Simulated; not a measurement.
# Pt2In4, r2SCAN: a self-consistent calculation at fixed positions

Program: an electronic-structure code (development build), plane waves with its own PAW datasets. The cell is a known structure type with other elements put in, at an estimated volume. It was generated, and needn't be a real material.

## Input

Lengths are in Å, energies in eV and positions fractional. Keys for the starting density, mixing and convergence are left out.

```yaml
crystal:
  lattice:
    - [0.0, 0.0, 5.425527]
    - [3.325511, -3.325511, 2.712763]
    - [3.325511, 3.325511, -2.712763]
  atoms:
    - { symbol: Pt, position: [0.25, 0.0, 0.0] }
    - { symbol: Pt, position: [0.75, 0.0, 0.0] }
    - { symbol: In, position: [0.6608, 0.5, 0.8216] }
    - { symbol: In, position: [0.1608, 0.1784, 0.5] }
    - { symbol: In, position: [0.3392, 0.5, 0.1784] }
    - { symbol: In, position: [0.8392, 0.8216, 0.5] }
kpoints:
  mp_grid: { grid: [4, 4, 4], shift: [0.0, 0.0, 0.0] }
magnetization:
  spin_polarized: false
scf:
  occupations: { method: fermi_dirac, width: 0.0988 }
  lower_state_search: "off"
hamiltonian:
  pseudopotentials: { kind: paw }
  xc: r2scan
basis:
  ecutwfc: 500
```

## Result

- Free energy: -47523.7077 eV per cell, -7920.6180 eV per atom (its zero depends on the PAW datasets)
- Energy extrapolated to zero smearing: -47523.6700 eV per cell
- Valence electrons: 88
- k-points at the start of the run: 13
- Spin: not polarised

Electrons near each atom are the smooth valence density's integral over a sphere (radii in Å: Pt 1.40, In 1.40). The spheres may overlap, only waves up to 11 Å⁻¹ are summed, and the values aren't ionic charges.

| Atom | Electrons |
|---|---|
| Pt 1 | 17.14 |
| Pt 2 | 17.14 |
| In 3 | 11.48 |
| In 4 | 11.48 |
| In 5 | 11.48 |
| In 6 | 11.48 |

Long-wave Fourier components of the smooth valence density, as the integral over the cell of the density times exp(-iG·r), in electrons:

| h k l | d, Å | Re | Im |
|---|---|---|---|
| 0 0 1 | 4.703 | 17.7 | 0.00 |
| 0 1 0 | 4.703 | 17.7 | 0.00 |
| 0 1 1 | 3.325 | 9.59 | 0.00 |
| 0 1 -1 | 3.325 | 9.59 | 0.00 |
| 2 1 -1 | 2.713 | 7.73 | 0.00 |
| 1 0 -2 | 2.608 | 20.2 | 0.00 |
| 1 1 1 | 2.608 | 20.2 | 0.00 |
| 1 1 -2 | 2.608 | -20.2 | 0.00 |
| 1 0 1 | 2.608 | -20.2 | 0.00 |
| 1 2 0 | 2.608 | -20.2 | 0.00 |
| 1 2 -1 | 2.608 | 20.2 | 0.00 |
| 1 -1 0 | 2.608 | 20.2 | 0.00 |
| 1 -1 -1 | 2.608 | -20.2 | 0.00 |
| 0 0 2 | 2.352 | 20.7 | 0.00 |

This state isn't known to be the ground state.
